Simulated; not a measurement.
# Ga2S4Cd, PBE: a self-consistent calculation at fixed positions

Program: an electronic-structure code (development build), plane waves with its own PAW datasets. The cell is a crystal's, with a point defect. It was generated, and needn't be a real material.

## Input

Lengths are in Å, energies in eV and positions fractional. Keys for the starting density, mixing and convergence are left out.

```yaml
crystal:
  lattice:
    - [0.025478, 5.448313, -0.070591]
    - [5.459834, 0.025478, 0.028353]
    - [2.717043, 2.800663, -4.871964]
  atoms:
    - { symbol: Ga, position: [0.496281, 0.517442, 0.987083] }
    - { symbol: S, position: [0.778955, 0.26544, 0.482902] }
    - { symbol: Cd, position: [0.006647, 0.020498, 0.97985] }
    - { symbol: S, position: [0.398702, 0.385993, 0.734514] }
    - { symbol: Ga, position: [0.596533, 0.120432, 0.263182] }
    - { symbol: S, position: [0.891942, 0.891495, 0.704863] }
    - { symbol: S, position: [0.128517, 0.595279, 0.287492] }
kpoints:
  mp_grid: { grid: [4, 4, 4], shift: [0.5, 0.5, 0.5] }
magnetization:
  spin_polarized: false
scf:
  occupations: { method: fermi_dirac }
  lower_state_search: "off"
hamiltonian:
  pseudopotentials: { kind: paw }
  xc: pbe
basis:
  ecutwfc: 420
```

## Result

- Free energy: -19426.5917 eV per cell, -2775.2274 eV per atom (its zero depends on the PAW datasets)
- Energy extrapolated to zero smearing: -19426.5386 eV per cell
- Valence electrons: 70
- k-points at the start of the run: 32
- Spin: not polarised

Electrons near each atom are the smooth valence density's integral over a sphere (radii in Å: Ga 1.40, S 1.32, Cd 1.40). The spheres may overlap, only waves up to 11 Å⁻¹ are summed, and the values aren't ionic charges.

| Atom | Electrons |
|---|---|
| Ga 1 | 12.45 |
| S 2 | 5.59 |
| Cd 3 | 19.04 |
| S 4 | 5.49 |
| Ga 5 | 12.15 |
| S 6 | 5.40 |
| S 7 | 5.50 |

Long-wave Fourier components of the smooth valence density, as the integral over the cell of the density times exp(-iG·r), in electrons:

| h k l | d, Å | Re | Im |
|---|---|---|---|
| 0 0 1 | 4.849 | 19.9 | -4.24 |
| 1 0 1 | 4.803 | 8.17 | 1.75 |
| 0 1 0 | 4.779 | 9.81 | -10.4 |
| 0 1 1 | 4.736 | 0.37 | -0.66 |
| 1 0 0 | 4.697 | 0.34 | 6.45 |
| 1 1 1 | 3.874 | 28.7 | 1.00 |
| 1 -1 0 | 3.838 | 15.6 | 1.95 |
| 1 -1 1 | 3.048 | 24.5 | 21.5 |
| 1 1 2 | 3.043 | 25.7 | -15.3 |
| 1 1 0 | 3.011 | 23.6 | 13.1 |
| 1 -1 -1 | 2.972 | 25.7 | -16.8 |
| 1 0 2 | 2.813 | 10.3 | -1.11 |
| 0 1 -1 | 2.795 | 8.52 | 4.83 |
| 0 1 2 | 2.769 | 0.68 | 3.70 |

This state isn't known to be the ground state.
